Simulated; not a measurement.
# P4Co8, PBEsol: a self-consistent calculation at fixed positions

Program: an electronic-structure code (development build), plane waves with its own PAW datasets. The cell is a slab in vacuum. It was generated, and needn't be a real material.

## Input

Lengths are in Å, energies in eV and positions fractional. Keys for the starting density, mixing and convergence are left out.

```yaml
crystal:
  lattice:
    - [6.724416, 0.0, 0.0]
    - [-0.012573, -3.542222, 0.0]
    - [0.0, 0.0, 16.94666]
  atoms:
    - { symbol: P, position: [0.1405, 0.230205, 0.108239] }
    - { symbol: P, position: [0.884637, 0.789899, 0.274924] }
    - { symbol: P, position: [0.628013, 0.78873, 0.117501] }
    - { symbol: P, position: [0.385682, 0.26374, 0.264737] }
    - { symbol: Co, position: [0.0568, 0.272442, 0.309154] }
    - { symbol: Co, position: [0.964342, 0.803508, 0.071385] }
    - { symbol: Co, position: [0.561521, 0.741864, 0.245843] }
    - { symbol: Co, position: [0.423321, 0.261562, 0.147405] }
    - { symbol: Co, position: [0.848919, 0.252753, 0.179373] }
    - { symbol: Co, position: [0.143415, 0.751509, 0.204609] }
    - { symbol: Co, position: [0.322886, 0.766043, 0.030339] }
    - { symbol: Co, position: [0.650693, 0.242538, 0.022688] }
kpoints:
  mp_grid: { grid: [3, 5, 1], shift: [0.0, 0.0, 0.0] }
magnetization:
  spin_polarized: false
scf:
  occupations: { method: cold, width: 0.0728 }
  lower_state_search: "off"
hamiltonian:
  pseudopotentials: { kind: paw }
  xc: pbesol
basis:
  ecutwfc: 420
```

## Result

- Free energy: -43700.6235 eV per cell, -3641.7186 eV per atom (its zero depends on the PAW datasets)
- Energy extrapolated to zero smearing: -43700.6248 eV per cell
- Valence electrons: 156
- k-points at the start of the run: 8
- Spin: not polarised

Electrons near each atom are the smooth valence density's integral over a sphere (radii in Å: P 1.39, Co 1.39). The spheres may overlap, only waves up to 11 Å⁻¹ are summed, and the values aren't ionic charges.

| Atom | Electrons |
|---|---|
| P 1 | 5.57 |
| P 2 | 5.21 |
| P 3 | 5.07 |
| P 4 | 5.30 |
| Co 5 | 16.86 |
| Co 6 | 17.03 |
| Co 7 | 17.30 |
| Co 8 | 17.72 |
| Co 9 | 16.90 |
| Co 10 | 17.10 |
| Co 11 | 16.33 |
| Co 12 | 16.34 |

Long-wave Fourier components of the smooth valence density, as its integral over the cell times exp(-iG·r), in electrons:

| h k l | d, Å | Re | Im |
|---|---|---|---|
| 0 0 1 | 16.947 | 70.8 | -106 |
| 0 0 2 | 8.473 | -23.1 | -56.8 |
| 1 0 0 | 6.724 | 4.10 | -4.47 |
| 1 0 1 | 6.250 | -14.3 | -8.11 |
| 1 0 -1 | 6.250 | -5.06 | 10.6 |
| 0 0 3 | 5.649 | 0.75 | 1.30 |
| 1 0 2 | 5.267 | -10.6 | 8.69 |
| 1 0 -2 | 5.267 | -12.3 | -1.89 |
| 1 0 3 | 4.325 | 0.95 | -2.71 |
| 1 0 -3 | 4.325 | 1.21 | 0.89 |
| 0 0 4 | 4.237 | 25.4 | -14.5 |
| 1 0 4 | 3.584 | -15.8 | -7.30 |
| 1 0 -4 | 3.584 | -10.6 | 13.2 |
| 0 1 0 | 3.542 | 4.17 | -0.77 |

This state isn't known to be the ground state.
